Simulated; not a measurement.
# Se4Pr2Rb2, PBE: a self-consistent calculation at fixed positions

Program: an electronic-structure code (development build), plane waves with its own PAW datasets. The cell is a known structure type with other elements put in, at an estimated volume. It was generated, and needn't be a real material.

## Input

Lengths are in Å, energies in eV and positions fractional. Keys for the starting density, mixing and convergence are left out.

```yaml
crystal:
  lattice:
    - [2.09790747, 3.63368769, 0.0]
    - [6.29372242, -3.63368769, 0.0]
    - [0.0, -2.42245447, 7.99792832]
  atoms:
    - { symbol: Se, position: [0.347685, 0.884105, 0.69537] }
    - { symbol: Se, position: [0.847685, 0.384105, 0.69537] }
    - { symbol: Se, position: [0.152315, 0.615895, 0.30463] }
    - { symbol: Se, position: [0.652315, 0.115895, 0.30463] }
    - { symbol: Pr, position: [0.25, 0.25, 0.5] }
    - { symbol: Pr, position: [0.75, 0.75, 0.5] }
    - { symbol: Rb, position: [0.0, 0.0, 0.0] }
    - { symbol: Rb, position: [0.5, 0.5, 0.0] }
kpoints:
  mp_grid: { grid: [5, 3, 3], shift: [0.5, 0.0, 0.5] }
magnetization:
  spin_polarized: true
scf:
  occupations: { method: fermi_dirac }
hamiltonian:
  pseudopotentials: { kind: paw }
  xc: pbe
basis:
  ecutwfc: 420
```

## Result

- Free energy: -42293.6406 eV per cell, -5286.7051 eV per atom (its zero depends on the PAW datasets)
- Energy extrapolated to zero smearing: -42293.4815 eV per cell
- Valence electrons: 108
- k-points at the start of the run: 23
- Spin: collinear
- Total spin moment of the cell: about 4.0 μB

Electrons near each atom are the smooth valence density's integral over a sphere (radii in Å: Se 1.40, Pr 1.40, Rb 1.40). The spheres may overlap, only waves up to 11 Å⁻¹ are summed, and the values aren't ionic charges. The spin moments are the program's own, from other spheres that don't overlap.

| Atom | Electrons | Spin moment, μB |
|---|---|---|
| Se 1 | 15.15 | -0.04 |
| Se 2 | 15.15 | -0.04 |
| Se 3 | 15.15 | -0.04 |
| Se 4 | 15.15 | -0.04 |
| Pr 5 | 10.46 | 2.00 |
| Pr 6 | 10.46 | 2.00 |
| Rb 7 | 7.43 | 0.00 |
| Rb 8 | 7.43 | 0.00 |

Long-wave Fourier components of the smooth valence density, as its integral over the cell times exp(-iG·r), in electrons:

| h k l | d, Å | Re | Im |
|---|---|---|---|
| 0 0 1 | 7.998 | -27.3 | 0.00 |
| 0 0 2 | 3.999 | -13.1 | 0.00 |
| 1 -1 -1 | 3.593 | 1.88 | 0.00 |
| 1 1 0 | 3.593 | 1.88 | 0.00 |
| 0 2 0 | 3.593 | 1.88 | 0.00 |
| 1 1 -1 | 3.478 | -23.2 | 0.00 |
| 1 -1 0 | 3.478 | -23.2 | 0.00 |
| 0 2 1 | 3.478 | -23.2 | 0.00 |
| 1 1 1 | 3.108 | 60.8 | 0.00 |
| 1 -1 -2 | 3.108 | 60.8 | 0.00 |
| 0 2 -1 | 3.108 | 60.8 | 0.00 |
| 1 1 -2 | 2.897 | 20.4 | 0.00 |
| 1 -1 1 | 2.897 | 20.4 | 0.00 |
| 0 2 2 | 2.897 | 20.4 | 0.00 |

This state isn't known to be the ground state. An open f shell has many self-consistent states, and a run often ends in a higher one.
